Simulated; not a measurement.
# Ni4Ta4Si8, PBE: a self-consistent calculation at fixed positions

Program: an electronic-structure code (development build), plane waves with its own PAW datasets. The cell is a known structure type with other elements put in, then strained and with its atoms displaced. It was generated, and needn't be a real material.

## Input

Lengths are in Å, energies in eV and positions fractional. Keys for the starting density, mixing and convergence are left out.

```yaml
crystal:
  lattice:
    - [6.651211, -0.007523, -2.0e-05]
    - [-0.003866, 3.369526, 0.035125]
    - [-2.7e-05, 0.092464, 8.963391]
  atoms:
    - { symbol: Ni, position: [0.00529, 0.260633, 0.617058] }
    - { symbol: Ni, position: [0.488546, 0.757719, 0.117913] }
    - { symbol: Ni, position: [0.505074, 0.248156, 0.885122] }
    - { symbol: Ni, position: [0.990701, 0.756134, 0.383122] }
    - { symbol: Ta, position: [0.132992, 0.244364, 0.128279] }
    - { symbol: Ta, position: [0.356184, 0.73882, 0.6311] }
    - { symbol: Ta, position: [0.637764, 0.245076, 0.37418] }
    - { symbol: Ta, position: [0.869038, 0.747417, 0.869877] }
    - { symbol: Si, position: [0.180104, 0.253763, 0.839988] }
    - { symbol: Si, position: [0.323743, 0.753283, 0.331583] }
    - { symbol: Si, position: [0.671343, 0.231229, 0.659652] }
    - { symbol: Si, position: [0.830644, 0.754447, 0.161734] }
    - { symbol: Si, position: [0.240073, 0.256065, 0.402897] }
    - { symbol: Si, position: [0.258378, 0.766145, 0.900481] }
    - { symbol: Si, position: [0.745459, 0.255729, 0.097213] }
    - { symbol: Si, position: [0.76657, 0.754984, 0.594839] }
kpoints:
  mp_grid: { grid: [3, 5, 2], shift: [0.0, 0.5, 0.5] }
magnetization:
  spin_polarized: false
scf:
  occupations: { method: fermi_dirac }
  lower_state_search: "off"
hamiltonian:
  pseudopotentials: { kind: paw }
  xc: pbe
basis:
  ecutwfc: 420
```

## Result

- Free energy: -68162.3533 eV per cell, -4260.1471 eV per atom (its zero depends on the PAW datasets)
- Energy extrapolated to zero smearing: -68162.2174 eV per cell
- Valence electrons: 156
- k-points at the start of the run: 15
- Spin: not polarised

Electrons near each atom are the smooth valence density's integral over a sphere (radii in Å: Ni 1.38, Ta 1.40, Si 1.40). The spheres may overlap, only waves up to 11 Å⁻¹ are summed, and the values aren't ionic charges.

| Atom | Electrons |
|---|---|
| Ni 1 | 18.20 |
| Ni 2 | 18.13 |
| Ni 3 | 18.17 |
| Ni 4 | 18.20 |
| Ta 5 | 11.38 |
| Ta 6 | 11.31 |
| Ta 7 | 11.32 |
| Ta 8 | 11.33 |
| Si 9 | 5.12 |
| Si 10 | 4.98 |
| Si 11 | 4.93 |
| Si 12 | 5.00 |
| Si 13 | 4.87 |
| Si 14 | 5.04 |
| Si 15 | 4.90 |
| Si 16 | 4.91 |

Long-wave Fourier components of the smooth valence density, as its integral over the cell times exp(-iG·r), in electrons:

| h k l | d, Å | Re | Im |
|---|---|---|---|
| 0 0 1 | 8.962 | 0.07 | 0.02 |
| 1 0 0 | 6.651 | 1.19 | -0.77 |
| 1 0 1 | 5.341 | -27.5 | -0.81 |
| 1 0 -1 | 5.341 | -28.3 | -1.37 |
| 0 0 2 | 4.481 | 3.68 | -0.10 |
| 1 0 2 | 3.716 | -15.1 | 0.27 |
| 1 0 -2 | 3.716 | 14.6 | 0.89 |
| 0 1 0 | 3.369 | 0.65 | -0.02 |
| 2 0 0 | 3.326 | 43.3 | 2.05 |
| 0 1 1 | 3.175 | 19.8 | -1.98 |
| 0 1 -1 | 3.132 | -17.4 | 1.81 |
| 2 0 1 | 3.118 | -11.7 | 0.17 |
| 2 0 -1 | 3.118 | 13.8 | 0.95 |
| 1 -1 0 | 3.008 | -1.67 | -0.05 |

This state isn't known to be the ground state.
